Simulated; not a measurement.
# Cd2Ge2Li4S8, a composed functional: a self-consistent calculation at fixed positions

Program: an electronic-structure code (development build), plane waves with its own PAW datasets. The cell is a known structure type with other elements put in, at an estimated volume, with no exact symmetry. It was generated, and needn't be a real material.

## Input

Lengths are in Å, energies in eV and positions fractional. Keys for the starting density, mixing and convergence are left out.

```yaml
crystal:
  lattice:
    - [8.03272883, 0.18619973, 0.07871323]
    - [0.16483911, 7.18394369, 0.10871759]
    - [0.06479038, 0.10108284, 6.09920078]
  atoms:
    - { symbol: Cd, position: [0.97099, 0.851324, 0.369584] }
    - { symbol: Cd, position: [0.505792, 0.135403, 0.870952] }
    - { symbol: Ge, position: [0.492749, 0.859573, 0.362989] }
    - { symbol: Ge, position: [0.006285, 0.164959, 0.877757] }
    - { symbol: Li, position: [0.763909, 0.661194, 0.884724] }
    - { symbol: Li, position: [0.765625, 0.326723, 0.362228] }
    - { symbol: Li, position: [0.235116, 0.685683, 0.879411] }
    - { symbol: Li, position: [0.2668, 0.331118, 0.400153] }
    - { symbol: S, position: [0.998183, 0.853672, 0.780832] }
    - { symbol: S, position: [0.503593, 0.155956, 0.292268] }
    - { symbol: S, position: [0.733727, 0.670115, 0.256783] }
    - { symbol: S, position: [0.75719, 0.319432, 0.748683] }
    - { symbol: S, position: [0.2727, 0.69234, 0.25536] }
    - { symbol: S, position: [0.225983, 0.344976, 0.747154] }
    - { symbol: S, position: [0.49294, 0.819104, 0.729513] }
    - { symbol: S, position: [0.008009, 0.204322, 0.212485] }
kpoints:
  mp_grid: { grid: [3, 3, 3], shift: [0.5, 0.0, 0.0] }
magnetization:
  spin_polarized: false
scf:
  occupations: { method: cold, width: 0.0105 }
  lower_state_search: "off"
hamiltonian:
  pseudopotentials: { kind: paw }
  xc:
    exchange: { pbe: { weight: 1.0, kappa: 1.186, mu: 0.1509 } }
    correlation: { pbe: { weight: 1.0, beta: 0.0594 } }
basis:
  ecutwfc: 420
```

## Result

- Free energy: -32886.2797 eV per cell, -2055.3925 eV per atom (its zero depends on the PAW datasets)
- Energy extrapolated to zero smearing: -32886.2797 eV per cell
- Valence electrons: 128
- k-points at the start of the run: 14
- Spin: not polarised

Electrons near each atom are the smooth valence density's integral over a sphere (radii in Å: Cd 1.40, Ge 1.40, Li 1.40, S 1.32). The spheres may overlap, only waves up to 11 Å⁻¹ are summed, and the values aren't ionic charges.

| Atom | Electrons |
|---|---|
| Cd 1 | 18.69 |
| Cd 2 | 18.71 |
| Ge 3 | 13.20 |
| Ge 4 | 13.23 |
| Li 5 | 2.80 |
| Li 6 | 2.91 |
| Li 7 | 2.96 |
| Li 8 | 3.01 |
| S 9 | 5.35 |
| S 10 | 5.42 |
| S 11 | 5.33 |
| S 12 | 5.31 |
| S 13 | 5.29 |
| S 14 | 5.32 |
| S 15 | 5.38 |
| S 16 | 5.50 |

Long-wave Fourier components of the smooth valence density, as the integral over the cell of the density times exp(-iG·r), in electrons:

| h k l | d, Å | Re | Im |
|---|---|---|---|
| 1 0 0 | 8.025 | -0.10 | 2.70 |
| 0 1 0 | 7.176 | 33.0 | -0.17 |
| 0 0 1 | 6.096 | 0.67 | -0.61 |
| 1 1 0 | 5.475 | -4.55 | 5.84 |
| 1 -1 0 | 5.232 | -2.26 | -3.07 |
| 1 0 1 | 4.900 | -0.66 | -6.45 |
| 1 0 -1 | 4.810 | -4.97 | 3.92 |
| 0 1 1 | 4.719 | 28.1 | -25.4 |
| 0 1 -1 | 4.576 | -27.0 | -24.2 |
| 1 1 1 | 4.150 | -1.83 | -6.07 |
| 2 0 0 | 4.013 | 43.7 | 4.81 |
| 1 1 -1 | 4.001 | -1.90 | -0.58 |
| 1 -1 -1 | 3.990 | -4.93 | 6.65 |
| 1 -1 1 | 3.951 | -5.32 | -5.14 |

This state isn't known to be the ground state.
